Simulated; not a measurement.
# Rb3Cl6Sc, a composed functional: a self-consistent calculation at fixed positions

Program: an electronic-structure code (development build), plane waves with its own PAW datasets. The cell is strained, with displaced atoms. It was generated, and needn't be a real material.

## Input

Lengths are in Å, energies in eV and positions fractional. Keys for the starting density, mixing and convergence are left out.

```yaml
crystal:
  lattice:
    - [-0.027968, 5.422763, 5.408341]
    - [5.29359, 0.01162, 5.368753]
    - [5.302072, 5.391658, 0.003138]
  atoms:
    - { symbol: Rb, position: [0.23531, 0.272787, 0.23385] }
    - { symbol: Rb, position: [0.751913, 0.782633, 0.7226] }
    - { symbol: Rb, position: [0.506391, 0.491002, 0.517046] }
    - { symbol: Cl, position: [0.228747, 0.778737, 0.746917] }
    - { symbol: Cl, position: [0.766212, 0.229294, 0.759511] }
    - { symbol: Cl, position: [0.778515, 0.236202, 0.212836] }
    - { symbol: Cl, position: [0.250778, 0.776449, 0.230836] }
    - { symbol: Cl, position: [0.770695, 0.783, 0.230424] }
    - { symbol: Cl, position: [0.216549, 0.251167, 0.777153] }
    - { symbol: Sc, position: [0.979469, 0.002128, 0.017077] }
kpoints:
  mp_grid: { grid: [3, 3, 3], shift: [0.0, 0.5, 0.0] }
magnetization:
  spin_polarized: false
scf:
  occupations: { method: methfessel_paxton, width: 0.0955 }
  lower_state_search: "off"
hamiltonian:
  pseudopotentials: { kind: paw }
  xc: { exchange: r2scan, correlation: pbe }
basis:
  ecutwfc: 500
```

## Result

- Free energy: -18498.0316 eV per cell, -1849.8032 eV per atom (its zero depends on the PAW datasets)
- Energy extrapolated to zero smearing: -18498.0316 eV per cell
- Valence electrons: 80
- k-points at the start of the run: 14
- Spin: not polarised

Electrons near each atom are the smooth valence density's integral over a sphere (radii in Å: Rb 1.40, Cl 1.28, Sc 1.40). The spheres may overlap, only waves up to 11 Å⁻¹ are summed, and the values aren't ionic charges.

| Atom | Electrons |
|---|---|
| Rb 1 | 7.44 |
| Rb 2 | 7.44 |
| Rb 3 | 7.61 |
| Cl 4 | 6.29 |
| Cl 5 | 6.30 |
| Cl 6 | 6.34 |
| Cl 7 | 6.27 |
| Cl 8 | 6.33 |
| Cl 9 | 6.28 |
| Sc 10 | 9.58 |

Long-wave Fourier components of the smooth valence density, as its integral over the cell times exp(-iG·r), in electrons:

| h k l | d, Å | Re | Im |
|---|---|---|---|
| 1 0 0 | 6.234 | 7.17 | 1.34 |
| 1 1 1 | 6.191 | 3.66 | 0.61 |
| 0 0 1 | 6.187 | 5.58 | 0.00 |
| 0 1 0 | 6.174 | 7.00 | -0.84 |
| 1 0 1 | 5.401 | 13.8 | -1.51 |
| 1 1 0 | 5.387 | 14.2 | 2.03 |
| 0 1 1 | 5.312 | 13.8 | -3.16 |
| 2 1 1 | 3.829 | 14.3 | 2.45 |
| 0 1 -1 | 3.799 | 13.8 | -2.09 |
| 1 0 -1 | 3.795 | 14.6 | 1.06 |
| 1 -1 0 | 3.794 | 14.1 | 4.28 |
| 1 1 2 | 3.780 | 14.0 | -2.94 |
| 1 2 1 | 3.769 | 14.2 | -0.87 |
| 2 0 1 | 3.264 | 3.03 | 2.08 |

This state isn't known to be the ground state.
